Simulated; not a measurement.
# Ba2Zn2P2F2, PBE: a self-consistent calculation at fixed positions

Program: an electronic-structure code (development build), plane waves with its own PAW datasets. The cell is strained, with displaced atoms. It was generated, and needn't be a real material.

## Input

Lengths are in Å, energies in eV and positions fractional. Keys for the starting density, mixing and convergence are left out.

```yaml
crystal:
  lattice:
    - [4.101634, -0.041124, -0.012934]
    - [-0.041124, 4.252443, -0.002676]
    - [-0.029429, -0.00609, 9.413774]
  atoms:
    - { symbol: Ba, position: [0.284583, 0.206315, 0.354019] }
    - { symbol: Ba, position: [0.715661, 0.764675, 0.676354] }
    - { symbol: Zn, position: [0.303609, 0.713666, 0.986865] }
    - { symbol: Zn, position: [0.791463, 0.259648, 0.980575] }
    - { symbol: P, position: [0.785683, 0.729084, 0.130869] }
    - { symbol: P, position: [0.220266, 0.195742, 0.838829] }
    - { symbol: F, position: [0.252498, 0.756808, 0.505247] }
    - { symbol: F, position: [0.713992, 0.29938, 0.518126] }
kpoints:
  mp_grid: { grid: [5, 4, 2], shift: [0.5, 0.0, 0.0] }
magnetization:
  spin_polarized: false
scf:
  occupations: { method: fermi_dirac }
  lower_state_search: "off"
hamiltonian:
  pseudopotentials: { kind: paw }
  xc: pbe
basis:
  ecutwfc: 420
```

## Result

- Free energy: -21674.0104 eV per cell, -2709.2513 eV per atom (its zero depends on the PAW datasets)
- Energy extrapolated to zero smearing: -21674.0093 eV per cell
- Valence electrons: 68
- k-points at the start of the run: 22
- Spin: not polarised

Electrons near each atom are the smooth valence density's integral over a sphere (radii in Å: Ba 1.40, Zn 1.40, P 1.39, F 0.96). The spheres may overlap, only waves up to 11 Å⁻¹ are summed, and the values aren't ionic charges.

| Atom | Electrons |
|---|---|
| Ba 1 | 7.38 |
| Ba 2 | 7.42 |
| Zn 3 | 11.34 |
| Zn 4 | 11.41 |
| P 5 | 4.53 |
| P 6 | 4.65 |
| F 7 | 6.73 |
| F 8 | 6.74 |

Long-wave Fourier components of the smooth valence density, as its integral over the cell times exp(-iG·r), in electrons:

| h k l | d, Å | Re | Im |
|---|---|---|---|
| 0 0 1 | 9.414 | 5.48 | 4.79 |
| 0 0 2 | 4.707 | 25.3 | 2.85 |
| 0 1 0 | 4.252 | -1.81 | 0.41 |
| 1 0 0 | 4.101 | -3.27 | 0.03 |
| 0 1 -1 | 3.877 | 1.24 | 0.69 |
| 0 1 1 | 3.873 | -4.96 | 0.71 |
| 1 0 -1 | 3.768 | 7.16 | 1.76 |
| 1 0 1 | 3.751 | -2.05 | 1.29 |
| 0 1 -2 | 3.157 | -14.8 | -1.79 |
| 0 1 2 | 3.153 | 5.42 | 1.22 |
| 0 0 3 | 3.138 | 8.99 | 4.53 |
| 1 0 -2 | 3.102 | -11.6 | -0.87 |
| 1 0 2 | 3.082 | 8.53 | -0.60 |
| 1 -1 0 | 2.981 | -15.8 | 1.70 |

This state isn't known to be the ground state.
